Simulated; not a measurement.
# EuYO4, PBE +U: a self-consistent calculation at fixed positions

Program: an electronic-structure code (development build), plane waves with its own PAW datasets. The cell is a known structure type with other elements put in, at an estimated volume. It was generated, and needn't be a real material.

## Input

Lengths are in Å, energies in eV and positions fractional. Keys for the starting density, mixing and convergence are left out.

```yaml
crystal:
  lattice:
    - [2.707902, 2.903828, 0.0]
    - [2.707902, -2.903828, 0.0]
    - [0.0, 0.0, -5.691132]
  atoms:
    - { symbol: Eu, position: [0.0, 0.0, 0.0], spin: 7.0 }
    - { symbol: "Y", position: [0.5, 0.5, 0.5] }
    - { symbol: O, position: [0.5, 0.0, 0.75] }
    - { symbol: O, position: [0.0, 0.5, 0.25] }
    - { symbol: O, position: [0.5, 0.0, 0.25] }
    - { symbol: O, position: [0.0, 0.5, 0.75] }
kpoints:
  mp_grid: { grid: [5, 5, 3], shift: [0.5, 0.5, 0.0] }
magnetization:
  spin_polarized: true
scf:
  occupations: { method: fermi_dirac }
hamiltonian:
  pseudopotentials: { kind: paw }
  xc: pbe
  hubbard:
    sites: [{ species: Eu, l: f, u_eff: 4.16 }]
    projectors: all-electron-ortho-atomic
basis:
  ecutwfc: 420
```

## Result

- Free energy: -14888.9907 eV per cell, -2481.4984 eV per atom (its zero depends on the PAW datasets)
- Energy extrapolated to zero smearing: -14888.9273 eV per cell
- Valence electrons: 52
- k-points at the start of the run: 18
- Spin: collinear
- Total spin moment of the cell: about 4.0 μB

Electrons near each atom are the smooth valence density's integral over a sphere (radii in Å: Eu 1.40, Y 1.40, O 0.95). The spheres may overlap, only waves up to 11 Å⁻¹ are summed, and the values aren't ionic charges. The spin moments are the program's own, from other spheres that don't overlap.

| Atom | Electrons | Spin moment, μB |
|---|---|---|
| Eu 1 | 14.64 | 5.97 |
| Y 2 | 8.76 | 0.01 |
| O 3 | 5.54 | -0.53 |
| O 4 | 5.54 | -0.53 |
| O 5 | 5.54 | -0.53 |
| O 6 | 5.54 | -0.53 |

Eigenvalues of the Hubbard occupation matrices (spin up; spin down):

- Eu 1 4f: 0.18 0.98 0.99 0.99 0.99 0.99 0.99; 0.01 0.01 0.01 0.01 0.01 0.01 0.03

Long-wave Fourier components of the smooth valence density, as its integral over the cell times exp(-iG·r), in electrons:

| h k l | d, Å | Re | Im |
|---|---|---|---|
| 0 0 1 | 5.691 | 5.46 | 0.00 |
| 0 1 0 | 3.961 | 4.95 | 0.00 |
| 1 0 0 | 3.961 | 4.95 | 0.00 |
| 0 1 1 | 3.251 | 15.9 | 0.00 |
| 0 1 -1 | 3.251 | 15.9 | 0.00 |
| 1 0 1 | 3.251 | 15.9 | 0.00 |
| 1 0 -1 | 3.251 | 15.9 | 0.00 |
| 1 -1 0 | 2.904 | -3.25 | 0.00 |
| 0 0 2 | 2.846 | -3.29 | 0.00 |
| 1 1 0 | 2.708 | -3.48 | 0.00 |
| 1 -1 1 | 2.587 | 3.89 | 0.00 |
| 1 -1 -1 | 2.587 | 3.89 | 0.00 |
| 1 1 1 | 2.445 | 3.70 | 0.00 |
| 1 1 -1 | 2.445 | 3.70 | 0.00 |

This state isn't known to be the ground state.
